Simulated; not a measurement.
# U6Si2, r2SCAN: a self-consistent calculation at fixed positions

Program: an electronic-structure code (development build), plane waves with its own PAW datasets. The cell matches entry 2106537 of the Crystallography Open Database, at 1.025 times its volume per atom.

## Input

Lengths are in Å, energies in eV and positions fractional. Keys for the starting density, mixing and convergence are left out.

```yaml
crystal:
  lattice:
    - [-3.0417019, 3.0417019, 4.3813011]
    - [3.0417019, -3.0417019, 4.3813011]
    - [3.0417019, 3.0417019, -4.3813011]
  atoms:
    - { symbol: U, position: [0.726, 0.226, 0.952] }
    - { symbol: U, position: [0.226, 0.274, 0.5] }
    - { symbol: U, position: [0.274, 0.774, 0.048] }
    - { symbol: U, position: [0.774, 0.726, 0.5] }
    - { symbol: U, position: [0.75, 0.25, 0.5] }
    - { symbol: U, position: [0.25, 0.75, 0.5] }
    - { symbol: Si, position: [0.25, 0.25, 0.0] }
    - { symbol: Si, position: [0.75, 0.75, 0.0] }
kpoints:
  mp_grid: { grid: [4, 4, 4], shift: [0.5, 0.5, 0.5] }
magnetization:
  spin_polarized: true
scf:
  occupations: { method: fermi_dirac }
hamiltonian:
  pseudopotentials: { kind: paw }
  xc: r2scan
basis:
  ecutwfc: 500
```

## Result

- Free energy: -85874.5560 eV per cell, -10734.3195 eV per atom (its zero depends on the PAW datasets)
- Energy extrapolated to zero smearing: -85874.3163 eV per cell
- Valence electrons: 92
- k-points at the start of the run: 11
- Spin: collinear
- Total spin moment of the cell: about 3.5 μB

Electrons near each atom are the smooth valence density's integral over a sphere (radii in Å: U 1.40, Si 1.40). The spheres may overlap, only waves up to 11 Å⁻¹ are summed, and the values aren't ionic charges. The spin moments are the program's own, from other spheres that don't overlap.

| Atom | Electrons | Spin moment, μB |
|---|---|---|
| U 1 | 11.31 | 0.63 |
| U 2 | 11.31 | 0.63 |
| U 3 | 11.31 | 0.63 |
| U 4 | 11.31 | 0.63 |
| U 5 | 11.32 | 0.27 |
| U 6 | 11.32 | 0.27 |
| Si 7 | 3.50 | -0.03 |
| Si 8 | 3.50 | -0.03 |

Long-wave Fourier components of the smooth valence density, as the integral over the cell of the density times exp(-iG·r), in electrons:

| h k l | d, Å | Re | Im |
|---|---|---|---|
| 1 1 -1 | 4.381 | 13.2 | 0.00 |
| 0 0 1 | 4.302 | -13.8 | 0.00 |
| 1 -1 0 | 4.302 | -13.8 | 0.00 |
| 0 2 -1 | 3.070 | 8.30 | 0.00 |
| 1 1 0 | 3.070 | 8.30 | 0.00 |
| 1 1 -2 | 3.070 | 8.30 | 0.00 |
| 2 0 -1 | 3.070 | 8.30 | 0.00 |
| 1 -1 1 | 3.042 | -7.67 | 0.00 |
| 1 -1 -1 | 3.042 | -7.67 | 0.00 |
| 0 1 1 | 2.598 | 4.81 | 0.00 |
| 0 1 -2 | 2.598 | -4.81 | 0.00 |
| 1 0 1 | 2.598 | -4.81 | 0.00 |
| 1 0 -2 | 2.598 | 4.81 | 0.00 |
| 1 -2 0 | 2.598 | -4.81 | 0.00 |

This state isn't known to be the ground state. An open f shell has many self-consistent states, and a run often ends in a higher one.
